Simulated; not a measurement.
# Tm2As4Cu2, LDA: a self-consistent calculation at fixed positions

Program: an electronic-structure code (development build), plane waves with its own PAW datasets. The cell is a known structure type with other elements put in, then strained and with its atoms displaced. It was generated, and needn't be a real material.

## Input

Lengths are in Å, energies in eV and positions fractional. Keys for the starting density, mixing and convergence are left out.

```yaml
crystal:
  lattice:
    - [3.911485, 0.038401, -0.050091]
    - [0.038401, 3.941063, 0.029854]
    - [-0.127034, 0.075713, 9.944252]
  atoms:
    - { symbol: Tm, position: [0.258474, 0.239735, 0.233328] }
    - { symbol: Tm, position: [0.751299, 0.742154, 0.759517] }
    - { symbol: As, position: [0.752277, 0.254581, 0.997447] }
    - { symbol: As, position: [0.240236, 0.750679, 0.002518] }
    - { symbol: As, position: [0.740622, 0.751296, 0.33865] }
    - { symbol: As, position: [0.2529, 0.248637, 0.665567] }
    - { symbol: Cu, position: [0.751074, 0.254372, 0.49632] }
    - { symbol: Cu, position: [0.258235, 0.754639, 0.498961] }
kpoints:
  mp_grid: { grid: [5, 5, 2], shift: [0.0, 0.0, 0.5] }
magnetization:
  spin_polarized: false
scf:
  occupations: { method: fermi_dirac }
  lower_state_search: "off"
hamiltonian:
  pseudopotentials: { kind: paw }
  xc: lda
basis:
  ecutwfc: 420
```

## Result

- Free energy: -57576.2068 eV per cell, -7197.0259 eV per atom (its zero depends on the PAW datasets)
- Energy extrapolated to zero smearing: -57575.8368 eV per cell
- Valence electrons: 144
- k-points at the start of the run: 25
- Spin: not polarised

Electrons near each atom are the smooth valence density's integral over a sphere (radii in Å: Tm 1.40, As 1.40, Cu 1.40). The spheres may overlap, only waves up to 11 Å⁻¹ are summed, and the values aren't ionic charges.

| Atom | Electrons |
|---|---|
| Tm 1 | 20.91 |
| Tm 2 | 20.91 |
| As 3 | 13.96 |
| As 4 | 13.96 |
| As 5 | 14.23 |
| As 6 | 14.19 |
| Cu 7 | 18.58 |
| Cu 8 | 18.58 |

Long-wave Fourier components of the smooth valence density, as its integral over the cell times exp(-iG·r), in electrons:

| h k l | d, Å | Re | Im |
|---|---|---|---|
| 0 0 1 | 9.941 | -19.5 | -0.26 |
| 0 0 2 | 4.971 | 9.16 | -0.41 |
| 0 1 0 | 3.940 | 0.21 | 0.02 |
| 1 0 0 | 3.910 | -1.57 | 0.04 |
| 0 1 1 | 3.683 | -15.6 | -3.03 |
| 1 0 -1 | 3.671 | 17.4 | -2.49 |
| 0 1 -1 | 3.643 | 14.8 | 0.94 |
| 1 0 1 | 3.607 | -13.4 | 0.43 |
| 0 0 3 | 3.314 | 4.11 | -2.76 |
| 1 0 -2 | 3.112 | 25.8 | 0.46 |
| 0 1 2 | 3.111 | -22.9 | -0.09 |
| 0 1 -2 | 3.064 | 21.6 | 0.58 |
| 1 0 2 | 3.035 | -23.1 | 0.04 |
| 1 1 0 | 2.803 | -2.09 | -2.68 |

This state isn't known to be the ground state.
